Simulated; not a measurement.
# H4Ba2Ga4, a composed functional: a self-consistent calculation at fixed positions

Program: an electronic-structure code (development build), plane waves with its own PAW datasets. The cell is a slab in vacuum. It was generated, and needn't be a real material.

## Input

Lengths are in Å, energies in eV and positions fractional. Keys for the starting density, mixing and convergence are left out.

```yaml
crystal:
  lattice:
    - [4.958029, 0.0, 0.0]
    - [-0.147607, 4.588781, 0.0]
    - [0.0, 0.0, 23.66617255]
  atoms:
    - { symbol: H, position: [0.112184, 0.402448, 0.36640003] }
    - { symbol: H, position: [0.135428, 0.936788, 0.5307783] }
    - { symbol: H, position: [0.883242, 0.929357, 0.41626428] }
    - { symbol: H, position: [0.872177, 0.430771, 0.5845086] }
    - { symbol: Ba, position: [0.007544, 0.414218, 0.47589836] }
    - { symbol: Ba, position: [0.993269, 0.918834, 0.64083757] }
    - { symbol: Ga, position: [0.453019, 0.428037, 0.35916243] }
    - { symbol: Ga, position: [0.466918, 0.935659, 0.53158061] }
    - { symbol: Ga, position: [0.560043, 0.944164, 0.41520715] }
    - { symbol: Ga, position: [0.540056, 0.431788, 0.58495853] }
kpoints:
  mp_grid: { grid: [4, 4, 1], shift: [0.5, 0.0, 0.0] }
magnetization:
  spin_polarized: false
scf:
  occupations: { method: methfessel_paxton, width: 0.0326 }
  lower_state_search: "off"
hamiltonian:
  pseudopotentials: { kind: paw }
  xc:
    exchange: { pbe: { weight: 1.0, kappa: 1.062, mu: 0.2379 } }
    correlation: lyp
efield:
  axis: 3
  dipole_correction: true
basis:
  ecutwfc: 420
```

## Result

- Free energy: -27179.6744 eV per cell, -2717.9674 eV per atom (its zero depends on the PAW datasets)
- Energy extrapolated to zero smearing: -27179.6740 eV per cell
- Valence electrons: 76
- k-points at the start of the run: 8
- Spin: not polarised

Electrons near each atom are the smooth valence density's integral over a sphere (radii in Å: H 0.66, Ba 1.40, Ga 1.40). The spheres may overlap, only waves up to 11 Å⁻¹ are summed, and the values aren't ionic charges.

| Atom | Electrons |
|---|---|
| H 1 | 0.67 |
| H 2 | 0.71 |
| H 3 | 0.71 |
| H 4 | 0.71 |
| Ba 5 | 7.36 |
| Ba 6 | 7.32 |
| Ga 7 | 11.85 |
| Ga 8 | 12.15 |
| Ga 9 | 12.07 |
| Ga 10 | 12.12 |

Long-wave Fourier components of the smooth valence density, as its integral over the cell times exp(-iG·r), in electrons:

| h k l | d, Å | Re | Im |
|---|---|---|---|
| 0 0 1 | 23.666 | -62.3 | -1.93 |
| 0 0 2 | 11.833 | 30.1 | 1.85 |
| 0 0 3 | 7.889 | 1.27 | 1.43 |
| 0 0 4 | 5.917 | -17.1 | -6.85 |
| 1 0 0 | 4.955 | -27.7 | 1.35 |
| 1 0 1 | 4.850 | 21.4 | 7.37 |
| 1 0 -1 | 4.850 | 25.2 | -10.4 |
| 0 0 5 | 4.733 | 15.7 | 11.2 |
| 0 1 0 | 4.589 | 0.66 | -1.61 |
| 1 0 2 | 4.571 | -10.4 | -7.39 |
| 1 0 -2 | 4.571 | -13.9 | 10.4 |
| 0 1 1 | 4.505 | -5.37 | 4.31 |
| 0 1 -1 | 4.505 | 0.45 | -2.99 |
| 0 1 2 | 4.278 | 8.98 | 0.03 |

This state isn't known to be the ground state.
